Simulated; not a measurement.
# SiTe2O8Cs, a composed functional: a self-consistent calculation at fixed positions

Program: an electronic-structure code (development build), plane waves with its own PAW datasets. The cell is a known structure type with other elements put in, at an estimated volume, with no exact symmetry. It was generated, and needn't be a real material.

## Input

Lengths are in Å, energies in eV and positions fractional. Keys for the starting density, mixing and convergence are left out.

```yaml
crystal:
  lattice:
    - [5.14854391, -0.00066839, 0.00246511]
    - [-2.57485065, 4.45479296, 0.00012726]
    - [0.00471378, 0.00300323, 9.84507427]
  atoms:
    - { symbol: Si, position: [0.972944, 0.98636, 0.468176] }
    - { symbol: Te, position: [0.347653, 0.688166, 0.677878] }
    - { symbol: Te, position: [0.700596, 0.345942, 0.291564] }
    - { symbol: O, position: [0.337061, 0.690399, 0.856583] }
    - { symbol: O, position: [0.651012, 0.343981, 0.136795] }
    - { symbol: O, position: [0.347474, 0.019173, 0.370309] }
    - { symbol: O, position: [0.928238, 0.28182, 0.36292] }
    - { symbol: O, position: [0.682797, 0.631801, 0.381179] }
    - { symbol: O, position: [0.686767, 0.97098, 0.614996] }
    - { symbol: O, position: [0.042716, 0.719565, 0.620829] }
    - { symbol: O, position: [0.309798, 0.317709, 0.604721] }
    - { symbol: Cs, position: [0.024643, 0.008532, 0.024186] }
kpoints:
  mp_grid: { grid: [4, 4, 2], shift: [0.0, 0.0, 0.5] }
magnetization:
  spin_polarized: false
scf:
  occupations: { method: fermi_dirac }
  lower_state_search: "off"
hamiltonian:
  pseudopotentials: { kind: paw }
  xc: { exchange: b88, correlation: lyp }
basis:
  ecutwfc: 420
```

## Result

- Free energy: -24863.4229 eV per cell, -2071.9519 eV per atom (its zero depends on the PAW datasets)
- Energy extrapolated to zero smearing: -24863.3990 eV per cell
- Valence electrons: 93
- k-points at the start of the run: 16
- Spin: not polarised

Electrons near each atom are the smooth valence density's integral over a sphere (radii in Å: Si 1.40, Te 1.40, O 0.95, Cs 1.40). The spheres may overlap, only waves up to 11 Å⁻¹ are summed, and the values aren't ionic charges.

| Atom | Electrons |
|---|---|
| Si 1 | 3.50 |
| Te 2 | 15.78 |
| Te 3 | 17.58 |
| O 4 | 5.74 |
| O 5 | 6.10 |
| O 6 | 5.69 |
| O 7 | 6.19 |
| O 8 | 5.87 |
| O 9 | 5.84 |
| O 10 | 5.79 |
| O 11 | 5.60 |
| Cs 12 | 6.67 |

Long-wave Fourier components of the smooth valence density, as its integral over the cell times exp(-iG·r), in electrons:

| h k l | d, Å | Re | Im |
|---|---|---|---|
| 0 0 1 | 9.845 | -23.9 | -3.75 |
| 0 0 2 | 4.923 | -11.3 | -4.37 |
| 1 -1 0 | 4.458 | -10.5 | -2.07 |
| 1 0 0 | 4.457 | -8.71 | 2.14 |
| 0 1 0 | 4.455 | -6.37 | 1.00 |
| 1 0 1 | 4.062 | 30.8 | -2.74 |
| 1 -1 1 | 4.062 | -22.9 | -1.28 |
| 1 -1 -1 | 4.060 | 28.5 | -2.73 |
| 0 1 1 | 4.059 | -26.5 | 0.68 |
| 1 0 -1 | 4.059 | -24.7 | 1.76 |
| 0 1 -1 | 4.057 | 30.1 | -4.77 |
| 1 0 2 | 3.306 | 3.37 | -2.42 |
| 1 -1 2 | 3.305 | 20.1 | -1.57 |
| 0 1 2 | 3.304 | 17.6 | 0.31 |

This state isn't known to be the ground state.
